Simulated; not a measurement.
# H2Rb4O7, a composed functional: a self-consistent calculation at fixed positions

Program: an electronic-structure code (development build), plane waves with its own PAW datasets. The cell is a crystal's, with a point defect. It was generated, and needn't be a real material.

## Input

Lengths are in Å, energies in eV and positions fractional. Keys for the starting density, mixing and convergence are left out.

```yaml
crystal:
  lattice:
    - [0.001545, 5.962653, -0.009151]
    - [6.008023, -2.979743, -0.070865]
    - [3.26391, 0.011184, -6.893651]
  atoms:
    - { symbol: H, position: [0.168793, 0.327085, 0.784276] }
    - { symbol: H, position: [0.858263, 0.680313, 0.209086] }
    - { symbol: Rb, position: [0.482768, 0.002115, 0.790898] }
    - { symbol: Rb, position: [0.484855, 0.959133, 0.230262] }
    - { symbol: O, position: [0.352178, 0.713299, 0.606065] }
    - { symbol: O, position: [0.676031, 0.346458, 0.369338] }
    - { symbol: O, position: [0.910776, 0.826191, 0.372613] }
    - { symbol: Rb, position: [0.879377, 0.708943, 0.72562] }
    - { symbol: Rb, position: [0.142664, 0.303146, 0.285537] }
    - { symbol: O, position: [0.380516, 0.262151, 0.923703] }
    - { symbol: O, position: [0.064225, 0.69117, 0.09456] }
    - { symbol: O, position: [0.622446, 0.712842, 0.068419] }
    - { symbol: O, position: [0.913661, 0.287318, 0.955524] }
kpoints:
  mp_grid: { grid: [4, 4, 3], shift: [0.5, 0.5, 0.5] }
magnetization:
  spin_polarized: false
scf:
  occupations: { method: fermi_dirac }
  lower_state_search: "off"
hamiltonian:
  pseudopotentials: { kind: paw }
  xc: { exchange: rpbe, correlation: pbe }
basis:
  ecutwfc: 420
```

## Result

- Free energy: -17091.3301 eV per cell, -1314.7177 eV per atom (its zero depends on the PAW datasets)
- Energy extrapolated to zero smearing: -17090.8312 eV per cell
- Valence electrons: 80
- k-points at the start of the run: 24
- Spin: not polarised

Electrons near each atom are the smooth valence density's integral over a sphere (radii in Å: H 0.66, Rb 1.40, O 0.95). The spheres may overlap, only waves up to 11 Å⁻¹ are summed, and the values aren't ionic charges.

| Atom | Electrons |
|---|---|
| H 1 | 0.38 |
| H 2 | 0.43 |
| Rb 3 | 7.53 |
| Rb 4 | 7.53 |
| O 5 | 5.29 |
| O 6 | 5.25 |
| O 7 | 5.31 |
| Rb 8 | 7.51 |
| Rb 9 | 7.50 |
| O 10 | 5.29 |
| O 11 | 5.33 |
| O 12 | 5.28 |
| O 13 | 5.27 |

Long-wave Fourier components of the smooth valence density, as its integral over the cell times exp(-iG·r), in electrons:

| h k l | d, Å | Re | Im |
|---|---|---|---|
| 0 0 1 | 6.852 | 8.68 | -6.30 |
| 0 1 1 | 5.602 | -3.57 | -3.80 |
| 0 1 0 | 5.399 | 1.76 | 7.32 |
| 1 -1 0 | 5.221 | -6.19 | -4.18 |
| 1 0 0 | 5.218 | -2.80 | 2.14 |
| 1 0 1 | 4.662 | 0.57 | -5.12 |
| 1 -1 -1 | 4.650 | -4.02 | 4.04 |
| 1 -1 1 | 3.788 | 1.04 | -1.23 |
| 1 0 -1 | 3.778 | -2.93 | 3.61 |
| 0 1 2 | 3.727 | 14.5 | 0.90 |
| 0 1 -1 | 3.550 | 1.65 | -5.37 |
| 0 0 2 | 3.426 | -6.67 | 5.17 |
| 1 1 1 | 3.316 | -10.5 | -2.83 |
| 1 -2 -1 | 3.314 | -6.84 | 0.13 |

This state isn't known to be the ground state.
